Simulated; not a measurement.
# In2S4Tl2, PBE: a self-consistent calculation at fixed positions

Program: an electronic-structure code (development build), plane waves with its own PAW datasets. The cell is a known structure type with other elements put in, then strained and with its atoms displaced. It was generated, and needn't be a real material.

## Input

Lengths are in Å, energies in eV and positions fractional. Keys for the starting density, mixing and convergence are left out.

```yaml
crystal:
  lattice:
    - [-3.985804, 3.991115, 3.382009]
    - [3.985115, -3.988306, 3.377882]
    - [3.989998, 3.9925, -3.378694]
  atoms:
    - { symbol: In, position: [0.755437, 0.257781, 0.494432] }
    - { symbol: In, position: [0.246503, 0.759538, 0.488746] }
    - { symbol: S, position: [0.667165, 0.18775, 0.853742] }
    - { symbol: S, position: [0.178641, 0.33359, 0.496985] }
    - { symbol: S, position: [0.329582, 0.83225, 0.15921] }
    - { symbol: S, position: [0.817768, 0.672973, 0.496754] }
    - { symbol: Tl, position: [0.269636, 0.259575, 0.004838] }
    - { symbol: Tl, position: [0.76206, 0.737621, 0.007741] }
kpoints:
  mp_grid: { grid: [4, 4, 3], shift: [0.5, 0.0, 0.5] }
magnetization:
  spin_polarized: false
scf:
  occupations: { method: cold, width: 0.0246 }
  lower_state_search: "off"
hamiltonian:
  pseudopotentials: { kind: paw }
  xc: pbe
basis:
  ecutwfc: 420
```

## Result

- Free energy: -37696.1055 eV per cell, -4712.0132 eV per atom (its zero depends on the PAW datasets)
- Energy extrapolated to zero smearing: -37696.1055 eV per cell
- Valence electrons: 76
- k-points at the start of the run: 24
- Spin: not polarised

Electrons near each atom are the smooth valence density's integral over a sphere (radii in Å: In 1.40, S 1.32, Tl 1.40). The spheres may overlap, only waves up to 11 Å⁻¹ are summed, and the values aren't ionic charges.

| Atom | Electrons |
|---|---|
| In 1 | 11.37 |
| In 2 | 11.39 |
| S 3 | 5.18 |
| S 4 | 5.19 |
| S 5 | 5.24 |
| S 6 | 5.21 |
| Tl 7 | 11.14 |
| Tl 8 | 11.15 |

Long-wave Fourier components of the smooth valence density, as the integral over the cell of the density times exp(-iG·r), in electrons:

| h k l | d, Å | Re | Im |
|---|---|---|---|
| 0 0 1 | 5.645 | -4.47 | -2.35 |
| 1 -1 0 | 5.639 | -4.41 | -3.80 |
| 1 0 0 | 5.161 | -0.50 | 0.04 |
| 1 0 -1 | 5.157 | -0.79 | 0.32 |
| 0 1 -1 | 5.157 | -2.07 | -0.11 |
| 0 1 0 | 5.156 | -1.70 | -0.21 |
| 1 -1 1 | 3.992 | 27.2 | -1.09 |
| 1 -1 -1 | 3.988 | 26.8 | -1.85 |
| 1 1 -1 | 3.380 | -18.9 | 2.39 |
| 1 0 1 | 3.158 | -9.11 | 0.08 |
| 0 1 -2 | 3.157 | -9.13 | -0.15 |
| 2 -1 0 | 3.157 | 8.08 | 0.43 |
| 0 1 1 | 3.156 | 7.80 | -0.58 |
| 1 0 -2 | 3.156 | 7.41 | 0.51 |

This state isn't known to be the ground state.
